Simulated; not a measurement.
# Ru6Lu2B4, PBE: a self-consistent calculation at fixed positions

Program: an electronic-structure code (development build), plane waves with its own PAW datasets. The cell is strained, with displaced atoms. It was generated, and needn't be a real material.

## Input

Lengths are in Å, energies in eV and positions fractional. Keys for the starting density, mixing and convergence are left out.

```yaml
crystal:
  lattice:
    - [2.745275, 4.738241, -0.003432]
    - [-2.734146, 4.729618, 3.038198]
    - [0.003644, -0.006499, 6.089834]
  atoms:
    - { symbol: Ru, position: [0.5052, 0.503937, 0.998028] }
    - { symbol: Ru, position: [0.473134, 0.501292, 0.489965] }
    - { symbol: Ru, position: [0.50936, 0.990751, 0.251654] }
    - { symbol: Ru, position: [0.517342, 0.982743, 0.765171] }
    - { symbol: Ru, position: [0.002238, 0.476384, 0.99035] }
    - { symbol: Ru, position: [0.992274, 0.512243, 0.498016] }
    - { symbol: Lu, position: [0.006386, 0.0099, 0.981035] }
    - { symbol: Lu, position: [0.995419, 9.6e-05, 0.513507] }
    - { symbol: B, position: [0.33038, 0.319649, 0.331178] }
    - { symbol: B, position: [0.309512, 0.35509, 0.827433] }
    - { symbol: B, position: [0.664295, 0.656123, 0.177396] }
    - { symbol: B, position: [0.686875, 0.657376, 0.686921] }
kpoints:
  mp_grid: { grid: [4, 4, 4], shift: [0.0, 0.0, 0.5] }
magnetization:
  spin_polarized: false
scf:
  occupations: { method: fermi_dirac }
  lower_state_search: "off"
hamiltonian:
  pseudopotentials: { kind: paw }
  xc: pbe
basis:
  ecutwfc: 420
```

## Result

- Free energy: -65365.3645 eV per cell, -5447.1137 eV per atom (its zero depends on the PAW datasets)
- Energy extrapolated to zero smearing: -65365.2351 eV per cell
- Valence electrons: 158
- k-points at the start of the run: 32
- Spin: not polarised

Electrons near each atom are the smooth valence density's integral over a sphere (radii in Å: Ru 1.40, Lu 1.40, B 1.15). The spheres may overlap, only waves up to 11 Å⁻¹ are summed, and the values aren't ionic charges.

| Atom | Electrons |
|---|---|
| Ru 1 | 15.54 |
| Ru 2 | 15.46 |
| Ru 3 | 15.47 |
| Ru 4 | 15.49 |
| Ru 5 | 15.71 |
| Ru 6 | 15.55 |
| Lu 7 | 22.93 |
| Lu 8 | 22.91 |
| B 9 | 3.05 |
| B 10 | 3.24 |
| B 11 | 3.17 |
| B 12 | 3.30 |

Long-wave Fourier components of the smooth valence density, as its integral over the cell times exp(-iG·r), in electrons:

| h k l | d, Å | Re | Im |
|---|---|---|---|
| 0 0 1 | 5.129 | 1.15 | 4.39 |
| 0 1 1 | 5.119 | 0.21 | 0.20 |
| 1 0 0 | 4.748 | 12.6 | 0.58 |
| 0 1 0 | 4.740 | 11.5 | 0.28 |
| 1 1 0 | 4.736 | 11.4 | -1.74 |
| 1 0 -1 | 4.074 | -0.60 | -5.32 |
| 1 1 1 | 4.069 | -0.53 | -4.54 |
| 1 0 1 | 3.093 | -1.67 | 5.21 |
| 1 -1 -1 | 3.091 | 0.76 | -1.33 |
| 1 1 -1 | 3.088 | -0.88 | -8.64 |
| 1 2 1 | 3.082 | -0.41 | 7.28 |
| 0 1 2 | 3.045 | -18.5 | -3.08 |
| 0 1 -1 | 2.807 | 1.00 | -5.67 |
| 0 2 1 | 2.803 | -0.59 | 5.41 |

This state isn't known to be the ground state.
